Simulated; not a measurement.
# CoO3Ca2, r2SCAN with spin-orbit coupling: a self-consistent calculation at fixed positions

Program: an electronic-structure code (development build), plane waves with its own PAW datasets. The cell is strained, with displaced atoms. It was generated, and needn't be a real material.

## Input

Lengths are in Å, energies in eV and positions fractional. Keys for the starting density, mixing and convergence are left out.

```yaml
crystal:
  lattice:
    - [2.411109, 2.28894, 0.004585]
    - [2.414067, -2.292076, -0.015881]
    - [1.557684, -0.049192, -10.712945]
  atoms:
    - { symbol: Co, position: [0.702546, 0.703942, 0.505155], spin: 3, spin_axis: [0.14389, -0.00454, -0.98958] }
    - { symbol: O, position: [0.183946, 0.13879, 0.517428] }
    - { symbol: O, position: [0.832742, 0.828198, 0.315034] }
    - { symbol: Ca, position: [0.323589, 0.312367, 0.266501] }
    - { symbol: Ca, position: [0.102438, 0.218272, 0.722163] }
    - { symbol: O, position: [0.73488, 0.68325, 0.655148] }
kpoints:
  mp_grid: { grid: [5, 5, 2], shift: [0.5, 0.0, 0.0] }
magnetization:
  noncollinear: true
  spin_orbit: true
scf:
  occupations: { method: fermi_dirac }
hamiltonian:
  pseudopotentials: { kind: paw_fr }
  xc: r2scan
basis:
  ecutwfc: 500
```

## Result

- Free energy: -10480.9234 eV per cell, -1746.8206 eV per atom (its zero depends on the PAW datasets)
- Energy extrapolated to zero smearing: -10480.8873 eV per cell
- Valence electrons: 55
- k-points at the start of the run: 50
- Spin: spinor wavefunctions
- Total spin moment of the cell: about (0.5, 0.0, -3.4) μB

Electrons near each atom are the smooth valence density's integral over a sphere (radii in Å: Co 1.39, O 0.95, Ca 1.40). The spheres may overlap, only waves up to 11 Å⁻¹ are summed, and the values aren't ionic charges. The spin moments are the program's own, under a smooth weight round each atom that overlaps its neighbours', so an atom can show some of a neighbour's spin and they needn't add up to the total.

| Atom | Electrons | Spin moment (x, y, z), μB |
|---|---|---|
| Co 1 | 17.08 | 0.39, -0.01, -2.70 |
| O 2 | 5.61 | 0.06, 0.00, -0.39 |
| O 3 | 5.68 | 0.02, 0.00, -0.13 |
| Ca 4 | 8.49 | 0.00, 0.00, 0.00 |
| Ca 5 | 8.73 | 0.00, 0.00, -0.02 |
| O 6 | 5.89 | 0.09, 0.00, -0.57 |

Long-wave Fourier components of the smooth valence density, as its integral over the cell times exp(-iG·r), in electrons:

| h k l | d, Å | Re | Im |
|---|---|---|---|
| 0 0 1 | 10.709 | -30.7 | 0.53 |
| 0 0 2 | 5.354 | -0.49 | -4.34 |
| 0 0 3 | 3.570 | -2.94 | 6.37 |
| 1 0 0 | 3.305 | 2.30 | 7.92 |
| 0 1 0 | 3.305 | -1.35 | 5.88 |
| 0 1 1 | 3.259 | 1.41 | -11.2 |
| 1 0 1 | 3.246 | -1.20 | -6.13 |
| 1 0 -1 | 3.077 | 2.34 | -15.4 |
| 0 1 -1 | 3.066 | 0.27 | -10.7 |
| 0 1 2 | 2.958 | -0.26 | 16.2 |
| 1 0 2 | 2.940 | -3.90 | 11.0 |
| 1 0 -2 | 2.700 | -5.77 | 10.9 |
| 0 1 -2 | 2.686 | -0.62 | 11.5 |
| 0 0 4 | 2.677 | 20.9 | -3.32 |

This state isn't known to be the ground state.
